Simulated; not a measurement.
# CaMg2Si2, revPBE: a self-consistent calculation at fixed positions

Program: an electronic-structure code (development build), plane waves with its own PAW datasets. The cell is a known structure type with other elements put in, then strained and with its atoms displaced. It was generated, and needn't be a real material.

## Input

Lengths are in Å, energies in eV and positions fractional. Keys for the starting density, mixing and convergence are left out.

```yaml
crystal:
  lattice:
    - [4.388495, -0.08594, -0.087473]
    - [-2.268673, 3.800243, 0.034815]
    - [-0.142285, -0.016757, 7.204006]
  atoms:
    - { symbol: Ca, position: [0.969717, 0.995032, 0.007569] }
    - { symbol: Mg, position: [0.319464, 0.585389, 0.65038] }
    - { symbol: Mg, position: [0.607611, 0.318869, 0.365021] }
    - { symbol: Si, position: [0.404642, 0.678551, 0.231663] }
    - { symbol: Si, position: [0.738276, 0.443931, 0.701113] }
kpoints:
  mp_grid: { grid: [5, 5, 3], shift: [0.0, 0.0, 0.0] }
magnetization:
  spin_polarized: false
scf:
  occupations: { method: fermi_dirac }
  lower_state_search: "off"
hamiltonian:
  pseudopotentials: { kind: paw }
  xc: revpbe
basis:
  ecutwfc: 420
```

## Result

- Free energy: -6946.2246 eV per cell, -1389.2449 eV per atom (its zero depends on the PAW datasets)
- Energy extrapolated to zero smearing: -6946.1615 eV per cell
- Valence electrons: 38
- k-points at the start of the run: 38
- Spin: not polarised

Electrons near each atom are the smooth valence density's integral over a sphere (radii in Å: Ca 1.40, Mg 1.40, Si 1.40). The spheres may overlap, only waves up to 11 Å⁻¹ are summed, and the values aren't ionic charges.

| Atom | Electrons |
|---|---|
| Ca 1 | 8.45 |
| Mg 2 | 9.24 |
| Mg 3 | 9.14 |
| Si 4 | 3.23 |
| Si 5 | 3.38 |

Long-wave Fourier components of the smooth valence density, as its integral over the cell times exp(-iG·r), in electrons:

| h k l | d, Å | Re | Im |
|---|---|---|---|
| 0 0 1 | 7.200 | -3.38 | 0.00 |
| 1 -1 0 | 3.853 | 3.22 | 1.27 |
| 0 1 0 | 3.755 | -5.95 | -1.85 |
| 1 0 0 | 3.722 | -4.51 | -0.07 |
| 0 0 2 | 3.600 | -0.04 | -1.72 |
| 1 -1 -1 | 3.443 | 16.3 | 1.81 |
| 1 0 -1 | 3.357 | 4.74 | -1.22 |
| 1 -1 1 | 3.353 | -0.83 | 2.29 |
| 0 1 -1 | 3.337 | 18.6 | 6.63 |
| 0 1 1 | 3.321 | 5.79 | -1.12 |
| 1 0 1 | 3.258 | 18.2 | 4.03 |
| 1 -1 -2 | 2.673 | -7.06 | 0.67 |
| 1 0 -2 | 2.636 | 16.5 | 4.91 |
| 0 1 -2 | 2.606 | -1.36 | -3.17 |

This state isn't known to be the ground state.
